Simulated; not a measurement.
# H6Sr2Er2, PBE +U: a self-consistent calculation at fixed positions

Program: an electronic-structure code (development build), plane waves with its own PAW datasets. The cell is a known structure type with other elements put in, at an estimated volume. It was generated, and needn't be a real material.

## Input

Lengths are in Å, energies in eV and positions fractional. Keys for the starting density, mixing and convergence are left out.

```yaml
crystal:
  lattice:
    - [4.07413919, 4.07413919, 0.0]
    - [4.07413919, -4.07413919, 0.0]
    - [0.0, 0.0, 4.07413919]
  atoms:
    - { symbol: H, position: [0.25, 0.25, 0.0] }
    - { symbol: H, position: [0.75, 0.75, 0.0] }
    - { symbol: H, position: [0.25, 0.75, 0.0] }
    - { symbol: H, position: [0.75, 0.25, 0.0] }
    - { symbol: H, position: [0.0, 0.0, 0.5] }
    - { symbol: H, position: [0.5, 0.5, 0.5] }
    - { symbol: Sr, position: [0.0, 0.0, 0.0] }
    - { symbol: Sr, position: [0.5, 0.5, 0.0] }
    - { symbol: Er, position: [0.0, 0.5, 0.5], spin: 3.0 }
    - { symbol: Er, position: [0.5, 0.0, 0.5], spin: 3.0 }
kpoints:
  mp_grid: { grid: [3, 3, 5], shift: [0.5, 0.5, 0.5] }
magnetization:
  spin_polarized: true
scf:
  occupations: { method: cold, width: 0.1124 }
hamiltonian:
  pseudopotentials: { kind: paw }
  xc: pbe
  hubbard:
    projectors: all-electron-ortho-atomic
    sites: [{ species: Er, l: f, u_eff: 4.17 }]
basis:
  ecutwfc: 420
```

## Result

- Free energy: -31356.0031 eV per cell, -3135.6003 eV per atom (its zero depends on the PAW datasets)
- Energy extrapolated to zero smearing: -31356.0047 eV per cell
- Valence electrons: 70
- k-points at the start of the run: 9
- Spin: collinear
- Total spin moment of the cell: about 4.3 μB

Electrons near each atom are the smooth valence density's integral over a sphere (radii in Å: H 0.66, Sr 1.40, Er 1.40). The spheres may overlap, only waves up to 11 Å⁻¹ are summed, and the values aren't ionic charges. The spin moments are the program's own, from other spheres that don't overlap.

| Atom | Electrons | Spin moment, μB |
|---|---|---|
| H 1 | 0.69 | 0.00 |
| H 2 | 0.69 | 0.00 |
| H 3 | 0.69 | 0.00 |
| H 4 | 0.69 | 0.00 |
| H 5 | 0.69 | 0.00 |
| H 6 | 0.69 | 0.00 |
| Sr 7 | 8.49 | 0.00 |
| Sr 8 | 8.49 | 0.00 |
| Er 9 | 19.96 | 2.06 |
| Er 10 | 19.96 | 2.06 |

Long-wave Fourier components of the smooth valence density, as its integral over the cell times exp(-iG·r), in electrons:

| h k l | d, Å | Re | Im |
|---|---|---|---|
| 0 0 1 | 4.074 | -19.7 | 0.00 |
| 1 1 0 | 4.074 | -19.7 | 0.00 |
| 1 -1 0 | 4.074 | -19.7 | 0.00 |
| 0 2 0 | 2.881 | 35.9 | 0.00 |
| 1 1 1 | 2.881 | 35.9 | 0.00 |
| 1 1 -1 | 2.881 | 35.9 | 0.00 |
| 1 -1 1 | 2.881 | 35.9 | 0.00 |
| 1 -1 -1 | 2.881 | 35.9 | 0.00 |
| 2 0 0 | 2.881 | 35.9 | 0.00 |
| 0 2 1 | 2.352 | -21.6 | 0.00 |
| 0 2 -1 | 2.352 | -21.6 | 0.00 |
| 2 0 1 | 2.352 | -21.6 | 0.00 |
| 2 0 -1 | 2.352 | -21.6 | 0.00 |
| 0 0 2 | 2.037 | 29.3 | 0.00 |

This state isn't known to be the ground state. An open f shell has many self-consistent states, and a run often ends in a higher one.
